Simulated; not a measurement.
# TiS2Li, a composed functional: a self-consistent calculation at fixed positions

Program: an electronic-structure code (development build), plane waves with its own PAW datasets. The cell is strained, with displaced atoms. It was generated, and needn't be a real material.

## Input

Lengths are in Å, energies in eV and positions fractional. Keys for the starting density, mixing and convergence are left out.

```yaml
crystal:
  lattice:
    - [1.774556, 3.026677, -0.003817]
    - [-1.766104, 3.021797, -0.001624]
    - [-0.003923, -0.00562, 6.285017]
  atoms:
    - { symbol: Ti, position: [0.013198, 0.960209, 0.995187], spin: 1.0 }
    - { symbol: S, position: [0.288931, 0.380475, 0.225322] }
    - { symbol: S, position: [0.609106, 0.689171, 0.764328] }
    - { symbol: Li, position: [0.010766, 0.982773, 0.507829] }
kpoints:
  mp_grid: { grid: [6, 6, 3], shift: [0, 0, 0] }
magnetization:
  spin_polarized: true
scf:
  occupations: { method: fermi_dirac }
hamiltonian:
  pseudopotentials: { kind: paw }
  xc:
    exchange: pbe
    correlation: pbe
    exx: { coeff: 0.284, omega: 0.151 }
basis:
  ecutwfc: 420
```

## Result

- Free energy: -4515.1790 eV per cell, -1128.7948 eV per atom (its zero depends on the PAW datasets)
- Energy extrapolated to zero smearing: -4515.1790 eV per cell
- Valence electrons: 27
- k-points at the start of the run: 56
- Spin: collinear
- Total spin moment of the cell: about 1.0 μB

Electrons near each atom are the smooth valence density's integral over a sphere (radii in Å: Ti 1.40, S 1.32, Li 1.40). The spheres may overlap, only waves up to 11 Å⁻¹ are summed, and the values aren't ionic charges. The spin moments are the program's own, from other spheres that don't overlap.

| Atom | Electrons | Spin moment, μB |
|---|---|---|
| Ti 1 | 10.96 | 0.74 |
| S 2 | 5.50 | -0.01 |
| S 3 | 5.51 | -0.01 |
| Li 4 | 2.69 | 0.00 |

Long-wave Fourier components of the smooth valence density, as its integral over the cell times exp(-iG·r), in electrons:

| h k l | d, Å | Re | Im |
|---|---|---|---|
| 0 0 1 | 6.285 | 9.08 | 0.48 |
| 0 0 2 | 3.143 | 3.64 | -0.12 |
| 1 0 0 | 3.059 | 6.37 | -1.72 |
| 0 1 0 | 3.052 | 5.92 | 2.77 |
| 1 1 0 | 3.024 | 6.91 | 1.07 |
| 1 0 -1 | 2.753 | 8.30 | 0.27 |
| 1 0 1 | 2.749 | 1.16 | -1.61 |
| 0 1 1 | 2.745 | 0.79 | 2.56 |
| 0 1 -1 | 2.745 | 8.12 | 0.34 |
| 1 1 -1 | 2.727 | 0.60 | 0.47 |
| 1 1 1 | 2.723 | 8.57 | 1.85 |
| 1 0 -2 | 2.194 | 8.53 | -0.24 |
| 1 0 2 | 2.190 | 7.46 | -0.16 |
| 0 1 2 | 2.189 | 7.36 | 1.56 |

This state isn't known to be the ground state.
